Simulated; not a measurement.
# Cl12Ga4, a composed functional: a self-consistent calculation at fixed positions

Program: an electronic-structure code (development build), plane waves with its own PAW datasets. The cell is a slab in vacuum. It was generated, and needn't be a real material.

## Input

Lengths are in Å, energies in eV and positions fractional. Keys for the starting density, mixing and convergence are left out.

```yaml
crystal:
  lattice:
    - [6.579642, 0.0, 0.0]
    - [0.278015, -9.449937, 0.0]
    - [0.0, 0.0, 19.167539]
  atoms:
    - { symbol: Cl, position: [0.358876, 0.645642, 0.133452] }
    - { symbol: Cl, position: [0.845281, 0.160558, 0.308876] }
    - { symbol: Cl, position: [0.127978, 0.875953, 0.047815] }
    - { symbol: Cl, position: [0.616974, 0.388996, 0.225861] }
    - { symbol: Cl, position: [0.620764, 0.941631, 0.087146] }
    - { symbol: Cl, position: [0.108593, 0.457299, 0.264308] }
    - { symbol: Cl, position: [0.864073, 0.573874, 0.091735] }
    - { symbol: Cl, position: [0.357219, 0.087864, 0.270317] }
    - { symbol: Cl, position: [0.998268, 0.195057, 0.129915] }
    - { symbol: Cl, position: [0.49006, 0.711261, 0.306798] }
    - { symbol: Cl, position: [0.488557, 0.320946, 0.045847] }
    - { symbol: Cl, position: [0.975921, 0.828295, 0.226823] }
    - { symbol: Ga, position: [0.438364, 0.790185, 0.045992] }
    - { symbol: Ga, position: [0.934833, 0.302574, 0.224196] }
    - { symbol: Ga, position: [0.055205, 0.723141, 0.13299] }
    - { symbol: Ga, position: [0.525742, 0.238639, 0.307726] }
kpoints:
  mp_grid: { grid: [3, 2, 1], shift: [0.0, 0.0, 0.0] }
magnetization:
  spin_polarized: false
scf:
  occupations: { method: fermi_dirac, width: 0.1008 }
  lower_state_search: "off"
hamiltonian:
  pseudopotentials: { kind: paw }
  xc: { exchange: r2scan, correlation: pbesol }
basis:
  ecutwfc: 500
```

## Result

- Free energy: -28231.8678 eV per cell, -1764.4917 eV per atom (its zero depends on the PAW datasets)
- Energy extrapolated to zero smearing: -28231.6448 eV per cell
- Valence electrons: 136
- k-points at the start of the run: 4
- Spin: not polarised

Electrons near each atom are the smooth valence density's integral over a sphere (radii in Å: Cl 1.28, Ga 1.40). The spheres may overlap, only waves up to 11 Å⁻¹ are summed, and the values aren't ionic charges.

| Atom | Electrons |
|---|---|
| Cl 1 | 6.37 |
| Cl 2 | 6.35 |
| Cl 3 | 6.34 |
| Cl 4 | 6.32 |
| Cl 5 | 6.29 |
| Cl 6 | 6.35 |
| Cl 7 | 6.32 |
| Cl 8 | 6.36 |
| Cl 9 | 6.27 |
| Cl 10 | 6.06 |
| Cl 11 | 6.05 |
| Cl 12 | 6.27 |
| Ga 13 | 12.33 |
| Ga 14 | 12.74 |
| Ga 15 | 12.77 |
| Ga 16 | 12.47 |

Long-wave Fourier components of the smooth valence density, as its integral over the cell times exp(-iG·r), in electrons:

| h k l | d, Å | Re | Im |
|---|---|---|---|
| 0 0 1 | 19.168 | 48.2 | -99.4 |
| 0 0 2 | 9.584 | -31.4 | -39.2 |
| 0 1 0 | 9.450 | -2.73 | 0.40 |
| 0 1 1 | 8.476 | -10.7 | 29.3 |
| 0 1 -1 | 8.476 | 11.2 | 18.5 |
| 0 1 2 | 6.729 | 34.0 | 35.0 |
| 0 1 -2 | 6.729 | -16.8 | 25.8 |
| 1 0 0 | 6.577 | -1.01 | -1.44 |
| 0 0 3 | 6.389 | 9.26 | -0.93 |
| 1 0 1 | 6.221 | 5.84 | -12.5 |
| 1 0 -1 | 6.221 | 0.61 | -1.25 |
| 1 1 0 | 5.474 | 14.4 | -0.52 |
| 1 0 2 | 5.423 | -18.4 | -26.6 |
| 1 0 -2 | 5.423 | -8.34 | 10.2 |

This state isn't known to be the ground state.
